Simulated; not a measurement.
# Se4Al2K, a composed functional: a self-consistent calculation at fixed positions

Program: an electronic-structure code (development build), plane waves with its own PAW datasets. The cell is a known structure type with other elements put in, at an estimated volume. It was generated, and needn't be a real material.

## Input

Lengths are in Å, energies in eV and positions fractional. Keys for the starting density, mixing and convergence are left out.

```yaml
crystal:
  lattice:
    - [0.0, 5.842114, 0.0]
    - [5.842114, 0.0, 0.0]
    - [2.921057, 2.921057, -5.428378]
  atoms:
    - { symbol: Se, position: [0.405, 0.405, 0.73] }
    - { symbol: Se, position: [0.595, 0.135, 0.27] }
    - { symbol: Se, position: [0.865, 0.865, 0.73] }
    - { symbol: Se, position: [0.135, 0.595, 0.27] }
    - { symbol: Al, position: [0.75, 0.25, 0.5] }
    - { symbol: Al, position: [0.5, 0.5, 0.0] }
    - { symbol: K, position: [0.0, 0.0, 0.0] }
kpoints:
  mp_grid: { grid: [4, 4, 4], shift: [0.0, 0.0, 0.0] }
magnetization:
  spin_polarized: false
scf:
  occupations: { method: fermi_dirac, width: 0.0374 }
  lower_state_search: "off"
hamiltonian:
  pseudopotentials: { kind: paw }
  xc: { exchange: { rpbe: 0.46, pbe: 0.54 }, correlation: lyp }
basis:
  ecutwfc: 420
```

## Result

- Free energy: -24511.3227 eV per cell, -3501.6175 eV per atom (its zero depends on the PAW datasets)
- Energy extrapolated to zero smearing: -24511.2971 eV per cell
- Valence electrons: 79
- k-points at the start of the run: 14
- Spin: not polarised

Electrons near each atom are the smooth valence density's integral over a sphere (radii in Å: Se 1.40, Al 1.40, K 1.40). The spheres may overlap, only waves up to 11 Å⁻¹ are summed, and the values aren't ionic charges.

| Atom | Electrons |
|---|---|
| Se 1 | 15.14 |
| Se 2 | 15.14 |
| Se 3 | 15.14 |
| Se 4 | 15.14 |
| Al 5 | 2.21 |
| Al 6 | 2.27 |
| K 7 | 8.15 |

Long-wave Fourier components of the smooth valence density, as its integral over the cell times exp(-iG·r), in electrons:

| h k l | d, Å | Re | Im |
|---|---|---|---|
| 0 0 1 | 5.428 | 0.14 | 0.00 |
| 0 1 0 | 5.145 | 0.86 | -1.57 |
| 0 1 1 | 5.145 | 0.86 | 1.57 |
| 1 0 0 | 5.145 | 0.86 | 1.57 |
| 1 0 1 | 5.145 | 0.86 | -1.57 |
| 1 1 1 | 4.131 | 7.18 | 0.00 |
| 1 -1 0 | 4.131 | 7.18 | 0.00 |
| 1 1 0 | 3.287 | 6.69 | 45.3 |
| 1 1 2 | 3.287 | 6.69 | -45.3 |
| 1 -1 1 | 3.287 | 6.69 | 45.3 |
| 1 -1 -1 | 3.287 | 6.69 | -45.3 |
| 0 1 2 | 3.076 | 9.34 | -0.41 |
| 0 1 -1 | 3.076 | 9.34 | 0.41 |
| 1 0 2 | 3.076 | 9.34 | 0.41 |

This state isn't known to be the ground state.
